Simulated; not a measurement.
# BiBa2Sb2Li, PBEsol: a self-consistent calculation at fixed positions

Program: an electronic-structure code (development build), plane waves with its own PAW datasets. The cell is a crystal's, with a point defect. It was generated, and needn't be a real material.

## Input

Lengths are in Å, energies in eV and positions fractional. Keys for the starting density, mixing and convergence are left out.

```yaml
crystal:
  lattice:
    - [-2.312773, 3.929583, 4.973596]
    - [4.711931, -0.030059, 0.065248]
    - [2.264657, 3.947935, -5.011188]
  atoms:
    - { symbol: Bi, position: [0.008297, 0.013932, 0.998432] }
    - { symbol: Ba, position: [0.722354, 0.217397, 0.280488] }
    - { symbol: Ba, position: [0.277436, 0.762997, 0.728687] }
    - { symbol: Sb, position: [0.712371, 0.505737, 0.698967] }
    - { symbol: Sb, position: [0.300655, 0.509547, 0.290011] }
    - { symbol: Li, position: [0.02047, 0.473555, 0.016778] }
kpoints:
  mp_grid: { grid: [3, 4, 3], shift: [0.5, 0.5, 0.0] }
magnetization:
  spin_polarized: false
scf:
  occupations: { method: cold, width: 0.1361 }
  lower_state_search: "off"
hamiltonian:
  pseudopotentials: { kind: paw }
  xc: pbesol
basis:
  ecutwfc: 420
```

## Result

- Free energy: -36988.7779 eV per cell, -6164.7963 eV per atom (its zero depends on the PAW datasets)
- Energy extrapolated to zero smearing: -36988.7774 eV per cell
- Valence electrons: 68
- k-points at the start of the run: 18
- Spin: not polarised

Electrons near each atom are the smooth valence density's integral over a sphere (radii in Å: Bi 1.40, Ba 1.40, Sb 1.40, Li 1.40). The spheres may overlap, only waves up to 11 Å⁻¹ are summed, and the values aren't ionic charges.

| Atom | Electrons |
|---|---|
| Bi 1 | 12.99 |
| Ba 2 | 7.38 |
| Ba 3 | 7.38 |
| Sb 4 | 13.15 |
| Sb 5 | 13.22 |
| Li 6 | 4.09 |

Long-wave Fourier components of the smooth valence density, as its integral over the cell times exp(-iG·r), in electrons:

| h k l | d, Å | Re | Im |
|---|---|---|---|
| 0 0 1 | 6.227 | 5.50 | -0.33 |
| 1 0 0 | 6.171 | 5.53 | -0.71 |
| 1 0 -1 | 5.023 | 26.2 | -2.99 |
| 0 1 0 | 4.310 | -12.7 | -0.12 |
| 1 -1 -1 | 4.221 | -12.0 | 1.27 |
| 1 -1 0 | 4.065 | 3.48 | 1.72 |
| 0 1 1 | 4.021 | 4.08 | -1.37 |
| 1 0 1 | 3.938 | 4.13 | -1.13 |
| 0 1 -1 | 3.204 | 18.8 | -1.13 |
| 1 1 0 | 3.168 | 18.7 | -1.25 |
| 2 -1 -1 | 3.117 | 17.8 | -0.10 |
| 0 0 2 | 3.114 | -12.2 | -0.91 |
| 1 -1 -2 | 3.111 | 18.5 | -0.08 |
| 1 0 -2 | 3.092 | 8.16 | 0.37 |

This state isn't known to be the ground state.
